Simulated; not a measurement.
# EuIrAl5Si2, BLYP: a self-consistent calculation at fixed positions

Program: an electronic-structure code (development build), plane waves with its own PAW datasets. The cell is a crystal's, with a point defect. It was generated, and needn't be a real material.

## Input

Lengths are in Å, energies in eV and positions fractional. Keys for the starting density, mixing and convergence are left out.

```yaml
crystal:
  lattice:
    - [4.499941, -0.070874, 0.158494]
    - [-0.070874, 4.522124, 0.033949]
    - [0.312491, 0.066935, 8.331777]
  atoms:
    - { symbol: Eu, position: [0.987183, 0.91757, 0.513786] }
    - { symbol: Ir, position: [0.994795, 0.002704, 0.002296] }
    - { symbol: Al, position: [0.976931, 0.483737, 0.16434] }
    - { symbol: Al, position: [0.485125, 0.943133, 0.150244] }
    - { symbol: Al, position: [0.972307, 0.492583, 0.851633] }
    - { symbol: Al, position: [0.51618, 0.00061, 0.830685] }
    - { symbol: Si, position: [0.511171, 0.517418, 0.343638] }
    - { symbol: Si, position: [0.475505, 0.541133, 0.653637] }
    - { symbol: Al, position: [0.562747, 0.566088, 0.986661] }
kpoints:
  mp_grid: { grid: [4, 4, 2], shift: [0.5, 0.5, 0.0] }
magnetization:
  spin_polarized: false
scf:
  occupations: { method: fermi_dirac, width: 0.0545 }
  lower_state_search: "off"
hamiltonian:
  pseudopotentials: { kind: paw }
  xc: blyp
basis:
  ecutwfc: 420
```

## Result

- Free energy: -24723.5346 eV per cell, -2747.0594 eV per atom (its zero depends on the PAW datasets)
- Energy extrapolated to zero smearing: -24723.4530 eV per cell
- Valence electrons: 57
- k-points at the start of the run: 16
- Spin: not polarised

Electrons near each atom are the smooth valence density's integral over a sphere (radii in Å: Eu 1.40, Ir 1.40, Al 1.40, Si 1.40). The spheres may overlap, only waves up to 11 Å⁻¹ are summed, and the values aren't ionic charges.

| Atom | Electrons |
|---|---|
| Eu 1 | 14.73 |
| Ir 2 | 16.20 |
| Al 3 | 2.28 |
| Al 4 | 2.43 |
| Al 5 | 2.47 |
| Al 6 | 2.31 |
| Si 7 | 3.33 |
| Si 8 | 3.33 |
| Al 9 | 2.79 |

Long-wave Fourier components of the smooth valence density, as its integral over the cell times exp(-iG·r), in electrons:

| h k l | d, Å | Re | Im |
|---|---|---|---|
| 0 0 1 | 8.315 | 4.35 | 1.31 |
| 0 1 0 | 4.520 | 18.3 | 7.97 |
| 1 0 0 | 4.489 | 19.8 | 2.38 |
| 0 0 2 | 4.157 | 22.5 | -2.32 |
| 1 0 1 | 4.077 | 1.93 | 0.93 |
| 0 1 1 | 4.000 | 2.76 | -5.00 |
| 0 1 -1 | 3.943 | 3.74 | -6.72 |
| 1 0 -1 | 3.835 | 1.80 | -0.42 |
| 1 -1 0 | 3.238 | 20.6 | -3.06 |
| 1 0 2 | 3.168 | 20.6 | -0.67 |
| 1 1 0 | 3.135 | 19.1 | 4.28 |
| 0 1 2 | 3.087 | 20.2 | 2.74 |
| 1 -1 1 | 3.059 | -0.38 | 5.00 |
| 0 1 -2 | 3.034 | 17.6 | 6.61 |

This state isn't known to be the ground state.
